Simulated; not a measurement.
# Bi4FeS7, PBE: a self-consistent calculation at fixed positions

Program: an electronic-structure code (development build), plane waves with its own PAW datasets. The cell is strained, with displaced atoms. It was generated, and needn't be a real material.

## Input

Lengths are in Å, energies in eV and positions fractional. Keys for the starting density, mixing and convergence are left out.

```yaml
crystal:
  lattice:
    - [0.047717, 4.025204, 0.04643]
    - [6.456066, -1.935868, -0.075792]
    - [3.075756, -0.098683, -11.619967]
  atoms:
    - { symbol: Bi, position: [0.118523, 0.24645, 0.073368] }
    - { symbol: Bi, position: [0.875849, 0.746932, 0.923687] }
    - { symbol: Bi, position: [0.3202, 0.639492, 0.341288] }
    - { symbol: Bi, position: [0.680381, 0.349055, 0.665846] }
    - { symbol: Fe, position: [0.005499, 0.993675, 0.497497] }
    - { symbol: S, position: [0.960404, 0.938403, 0.302395] }
    - { symbol: S, position: [0.031868, 0.056069, 0.69038] }
    - { symbol: S, position: [0.261774, 0.496854, 0.856009] }
    - { symbol: S, position: [0.750207, 0.499255, 0.140065] }
    - { symbol: S, position: [0.35943, 0.708218, 0.547327] }
    - { symbol: S, position: [0.642502, 0.297971, 0.448906] }
    - { symbol: S, position: [0.518951, 0.995703, 0.991414] }
kpoints:
  mp_grid: { grid: [5, 3, 2], shift: [0.0, 0.5, 0.5] }
magnetization:
  spin_polarized: false
scf:
  occupations: { method: gaussian, width: 0.0273 }
  lower_state_search: "off"
hamiltonian:
  pseudopotentials: { kind: paw }
  xc: pbe
basis:
  ecutwfc: 420
```

## Result

- Free energy: -60383.3044 eV per cell, -5031.9420 eV per atom (its zero depends on the PAW datasets)
- Energy extrapolated to zero smearing: -60383.3044 eV per cell
- Valence electrons: 118
- k-points at the start of the run: 15
- Spin: not polarised

Electrons near each atom are the smooth valence density's integral over a sphere (radii in Å: Bi 1.40, Fe 1.40, S 1.32). The spheres may overlap, only waves up to 11 Å⁻¹ are summed, and the values aren't ionic charges.

| Atom | Electrons |
|---|---|
| Bi 1 | 12.62 |
| Bi 2 | 12.64 |
| Bi 3 | 12.62 |
| Bi 4 | 12.60 |
| Fe 5 | 15.17 |
| S 6 | 5.25 |
| S 7 | 5.25 |
| S 8 | 5.23 |
| S 9 | 5.22 |
| S 10 | 5.19 |
| S 11 | 5.18 |
| S 12 | 5.23 |

Long-wave Fourier components of the smooth valence density, as its integral over the cell times exp(-iG·r), in electrons:

| h k l | d, Å | Re | Im |
|---|---|---|---|
| 0 0 1 | 11.592 | -7.06 | 0.50 |
| 0 1 0 | 6.249 | 0.95 | 0.27 |
| 0 1 1 | 6.231 | -2.35 | -0.55 |
| 0 0 2 | 5.796 | 21.1 | 1.56 |
| 0 1 -1 | 4.979 | -13.7 | -0.92 |
| 0 1 2 | 4.951 | -13.1 | 0.51 |
| 0 0 3 | 3.864 | 8.68 | -1.18 |
| 1 0 0 | 3.863 | 17.2 | 0.47 |
| 1 -1 0 | 3.798 | 17.0 | -0.15 |
| 0 1 -2 | 3.781 | 43.0 | 1.69 |
| 0 1 3 | 3.761 | -31.7 | -0.37 |
| 1 0 1 | 3.731 | -9.97 | 0.75 |
| 1 -1 -1 | 3.724 | -10.7 | 1.61 |
| 1 0 -1 | 3.601 | 13.5 | 1.97 |

This state isn't known to be the ground state.
